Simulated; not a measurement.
# Ni4Sm2, PBE +U: a self-consistent calculation at fixed positions

Program: an electronic-structure code (development build), plane waves with its own PAW datasets. The cell matches entry 1539318 of the Crystallography Open Database, at 0.969 times its volume per atom.

## Input

Lengths are in Å, energies in eV and positions fractional. Keys for the starting density, mixing and convergence are left out.

```yaml
crystal:
  lattice:
    - [0.0, 3.57496094, 3.57496094]
    - [3.57496094, 0.0, 3.57496094]
    - [3.57496094, 3.57496094, 0.0]
  atoms:
    - { symbol: Ni, position: [0.625, 0.625, 0.625], spin: 2.0 }
    - { symbol: Ni, position: [0.125, 0.625, 0.625], spin: 2.0 }
    - { symbol: Ni, position: [0.625, 0.625, 0.125], spin: 2.0 }
    - { symbol: Ni, position: [0.625, 0.125, 0.625], spin: 2.0 }
    - { symbol: Sm, position: [0.0, 0.0, 0.0], spin: 5.0 }
    - { symbol: Sm, position: [0.25, 0.25, 0.25], spin: 5.0 }
kpoints:
  mp_grid: { grid: [4, 4, 4], shift: [0.0, 0.0, 0.0] }
magnetization:
  spin_polarized: true
scf:
  occupations: { method: tetrahedron }
hamiltonian:
  pseudopotentials: { kind: paw }
  xc: pbe
  hubbard:
    projectors: atomic
    sites:
      - { species: Ni, l: d, u_eff: 5.1 }
      - { species: Sm, l: f, u_eff: 3.19 }
basis:
  ecutwfc: 420
```

## Result

- Free energy: -39840.4944 eV per cell, -6640.0824 eV per atom (its zero depends on the PAW datasets)
- Valence electrons: 104
- k-points at the start of the run: 36 (the crystal's symmetry wasn't imposed)
- Spin: collinear
- Total spin moment of the cell: about 12.0 μB

Electrons near each atom are the smooth valence density's integral over a sphere (radii in Å: Ni 1.38, Sm 1.40). The spheres may overlap, only waves up to 11 Å⁻¹ are summed, and the values aren't ionic charges. The spin moments are the program's own, from other spheres that don't overlap.

| Atom | Electrons | Spin moment, μB |
|---|---|---|
| Ni 1 | 17.87 | -0.03 |
| Ni 2 | 17.87 | -0.03 |
| Ni 3 | 17.87 | -0.03 |
| Ni 4 | 17.87 | -0.03 |
| Sm 5 | 13.97 | 5.71 |
| Sm 6 | 13.99 | 5.75 |

Long-wave Fourier components of the smooth valence density, as its integral over the cell times exp(-iG·r), in electrons:

| h k l | d, Å | Re | Im |
|---|---|---|---|
| 0 0 1 | 4.128 | -10.7 | 10.7 |
| 0 1 0 | 4.128 | -10.7 | 10.7 |
| 1 0 0 | 4.128 | -10.7 | 10.7 |
| 1 1 1 | 4.128 | -10.7 | -10.7 |
| 0 1 1 | 3.575 | -0.02 | 0.00 |
| 1 0 1 | 3.575 | -0.02 | 0.00 |
| 1 1 0 | 3.575 | -0.02 | 0.00 |
| 0 1 -1 | 2.528 | 14.6 | -0.01 |
| 1 0 -1 | 2.528 | 14.6 | 0.00 |
| 1 1 2 | 2.528 | 14.6 | 0.01 |
| 1 2 1 | 2.528 | 14.6 | 0.00 |
| 1 -1 0 | 2.528 | 14.6 | 0.01 |
| 2 1 1 | 2.528 | 14.6 | 0.01 |
| 0 1 2 | 2.156 | 21.7 | 21.7 |

A later search on this cell and these settings reached a state 6.9 meV per atom lower, so the state above isn't the ground state. An open f shell has many self-consistent states, and a run often ends in a higher one.
